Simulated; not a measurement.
# Re4N8, r2SCAN: a self-consistent calculation at fixed positions

Program: an electronic-structure code (development build), plane waves with its own PAW datasets. The cell is strained, with displaced atoms. It was generated, and needn't be a real material.

## Input

Lengths are in Å, energies in eV and positions fractional. Keys for the starting density, mixing and convergence are left out.

```yaml
crystal:
  lattice:
    - [3.56171, 0.023702, -0.007698]
    - [0.041887, 6.340217, -0.005501]
    - [-1.789787, -0.015798, 4.571977]
  atoms:
    - { symbol: Re, position: [0.354857, 0.344002, 0.17176] }
    - { symbol: Re, position: [0.62749, 0.839875, 0.30394] }
    - { symbol: Re, position: [0.627483, 0.681902, 0.772893] }
    - { symbol: Re, position: [0.367286, 0.147077, 0.678631] }
    - { symbol: "N", position: [0.187487, 0.029497, 0.041388] }
    - { symbol: "N", position: [0.839378, 0.559993, 0.478744] }
    - { symbol: "N", position: [0.730365, 0.971912, 0.941295] }
    - { symbol: "N", position: [0.186172, 0.471969, 0.540597] }
    - { symbol: "N", position: [0.250676, 0.629498, 0.065507] }
    - { symbol: "N", position: [0.780941, 0.132648, 0.492882] }
    - { symbol: "N", position: [0.749997, 0.340414, 0.987292] }
    - { symbol: "N", position: [0.267431, 0.855111, 0.542359] }
kpoints:
  mp_grid: { grid: [5, 3, 4], shift: [0.0, 0.0, 0.5] }
magnetization:
  spin_polarized: false
scf:
  occupations: { method: fermi_dirac }
  lower_state_search: "off"
hamiltonian:
  pseudopotentials: { kind: paw }
  xc: r2scan
basis:
  ecutwfc: 500
```

## Result

- Free energy: -46595.6553 eV per cell, -3882.9713 eV per atom (its zero depends on the PAW datasets)
- Energy extrapolated to zero smearing: -46595.6296 eV per cell
- Valence electrons: 100
- k-points at the start of the run: 30
- Spin: not polarised

Electrons near each atom are the smooth valence density's integral over a sphere (radii in Å: Re 1.40, N 1.02). The spheres may overlap, only waves up to 11 Å⁻¹ are summed, and the values aren't ionic charges.

| Atom | Electrons |
|---|---|
| Re 1 | 14.48 |
| Re 2 | 14.71 |
| Re 3 | 14.84 |
| Re 4 | 14.91 |
| N 5 | 5.10 |
| N 6 | 5.65 |
| N 7 | 5.40 |
| N 8 | 5.54 |
| N 9 | 5.21 |
| N 10 | 5.23 |
| N 11 | 5.18 |
| N 12 | 5.53 |

Long-wave Fourier components of the smooth valence density, as the integral over the cell of the density times exp(-iG·r), in electrons:

| h k l | d, Å | Re | Im |
|---|---|---|---|
| 0 1 0 | 6.340 | 2.65 | 2.14 |
| 0 0 1 | 4.568 | -2.16 | 1.28 |
| 0 1 -1 | 3.709 | -1.91 | -6.00 |
| 0 1 1 | 3.703 | -3.43 | -1.03 |
| 1 0 -1 | 3.323 | 0.70 | 0.22 |
| 1 0 0 | 3.314 | -19.7 | -0.90 |
| 0 2 0 | 3.170 | -5.79 | -0.69 |
| 1 1 -1 | 2.959 | -2.37 | 4.00 |
| 1 1 0 | 2.951 | -15.6 | -0.21 |
| 1 -1 -1 | 2.928 | -3.40 | 1.08 |
| 1 -1 0 | 2.923 | 9.45 | 4.03 |
| 0 2 -1 | 2.606 | -19.2 | 4.76 |
| 0 2 1 | 2.602 | 19.1 | 3.51 |
| 1 0 -2 | 2.319 | 33.9 | -2.74 |

This state isn't known to be the ground state.
